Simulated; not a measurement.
# TeK2, PBE with spin-orbit coupling: a self-consistent calculation at fixed positions

Program: an electronic-structure code (development build), plane waves with its own PAW datasets. The cell is strained, with displaced atoms. It was generated, and needn't be a real material.

## Input

Lengths are in Å, energies in eV and positions fractional. Keys for the starting density, mixing and convergence are left out.

```yaml
crystal:
  lattice:
    - [0.014046, 4.000578, 4.000457]
    - [4.167533, -0.117197, 4.1317]
    - [4.085183, 4.049472, -0.034847]
  atoms:
    - { symbol: Te, position: [0.993356, 0.994103, 0.007372] }
    - { symbol: K, position: [0.24946, 0.248436, 0.246096] }
    - { symbol: K, position: [0.746089, 0.741964, 0.76546] }
kpoints:
  mp_grid: { grid: [4, 4, 4], shift: [0.5, 0.0, 0.0] }
magnetization:
  noncollinear: true
  spin_orbit: true
scf:
  occupations: { method: fermi_dirac }
hamiltonian:
  pseudopotentials: { kind: paw_fr }
  xc: pbe
basis:
  ecutwfc: 420
```

## Result

- Free energy: -10061.3748 eV per cell, -3353.7916 eV per atom (its zero depends on the PAW datasets)
- Energy extrapolated to zero smearing: -10061.3748 eV per cell
- Valence electrons: 34
- k-points at the start of the run: 32
- Spin: spinor wavefunctions, with every site's spin moment under 0.01 μB

Electrons near each atom are the smooth valence density's integral over a sphere (radii in Å: Te 1.40, K 1.40). The spheres may overlap, only waves up to 11 Å⁻¹ are summed, and the values aren't ionic charges.

| Atom | Electrons |
|---|---|
| Te 1 | 14.16 |
| K 2 | 7.83 |
| K 3 | 7.83 |

Long-wave Fourier components of the smooth valence density, as its integral over the cell times exp(-iG·r), in electrons:

| h k l | d, Å | Re | Im |
|---|---|---|---|
| 0 1 0 | 4.856 | 12.8 | 0.48 |
| 0 0 1 | 4.729 | 13.7 | -0.63 |
| 1 1 1 | 4.674 | 12.4 | 0.41 |
| 1 0 0 | 4.653 | 12.6 | 0.53 |
| 0 1 1 | 4.118 | -0.70 | -0.03 |
| 1 0 1 | 4.081 | -0.70 | 0.23 |
| 1 1 0 | 4.080 | -0.73 | 0.38 |
| 0 1 -1 | 2.945 | 19.0 | 1.42 |
| 1 2 1 | 2.932 | 19.0 | 1.01 |
| 1 -1 0 | 2.922 | 19.0 | -0.12 |
| 1 1 2 | 2.876 | 18.7 | -0.40 |
| 1 0 -1 | 2.866 | 18.6 | 1.27 |
| 2 1 1 | 2.829 | 18.4 | 0.86 |
| 0 2 1 | 2.516 | 7.61 | 0.21 |

This state isn't known to be the ground state.
